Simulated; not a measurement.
# Re, PBE: a self-consistent calculation at fixed positions

Program: an electronic-structure code (development build), plane waves with its own PAW datasets. The system is an isolated atom, molecule or cluster in a periodic box.

## Input

Lengths are in Å, energies in eV and positions fractional. Keys for the starting density, mixing and convergence are left out.

```yaml
crystal:
  lattice:
    - [9.052461, 0.0, 0.0]
    - [0.0, 9.718491, 0.0]
    - [0.0, 0.0, 5.736624]
  atoms:
    - { symbol: Re, position: [0.651509, 0.545197, 0.154379] }
kpoints:
  mp_grid: { grid: [1, 1, 1], shift: [0.0, 0.0, 0.0] }
magnetization:
  spin_polarized: false
scf:
  occupations: { method: fermi_dirac }
  lower_state_search: "off"
hamiltonian:
  pseudopotentials: { kind: paw }
  xc: pbe
basis:
  ecutwfc: 420
```

## Result

- Free energy: -10857.4834 eV per cell, -10857.4834 eV per atom (its zero depends on the PAW datasets)
- Energy extrapolated to zero smearing: -10857.1377 eV per cell
- Valence electrons: 15
- k-points at the start of the run: 1
- Spin: not polarised

Electrons near each atom are the smooth valence density's integral over a sphere (radii in Å: Re 1.40). The spheres may overlap, only waves up to 11 Å⁻¹ are summed, and the values aren't ionic charges.

| Atom | Electrons |
|---|---|
| Re 1 | 12.85 |

Long-wave Fourier components of the smooth valence density, as its integral over the cell times exp(-iG·r), in electrons:

| h k l | d, Å | Re | Im |
|---|---|---|---|
| 0 1 0 | 9.719 | -13.4 | 3.92 |
| 1 0 0 | 9.053 | -8.02 | 11.3 |
| 1 1 0 | 6.624 | 4.25 | -12.2 |
| 1 -1 0 | 6.624 | 10.2 | -8.01 |
| 0 0 1 | 5.737 | 6.93 | -10.1 |
| 0 1 1 | 4.940 | -3.60 | 11.0 |
| 0 1 -1 | 4.940 | -8.93 | -7.31 |
| 0 2 0 | 4.859 | 9.72 | -6.21 |
| 1 0 1 | 4.846 | 3.93 | 10.7 |
| 1 0 -1 | 4.846 | -11.4 | -0.21 |
| 2 0 0 | 4.526 | -3.64 | -10.5 |
| 1 1 1 | 4.337 | -6.40 | -8.69 |
| 1 1 -1 | 4.337 | 10.4 | -2.84 |
| 1 -1 1 | 4.337 | -0.72 | -10.8 |

This state isn't known to be the ground state.
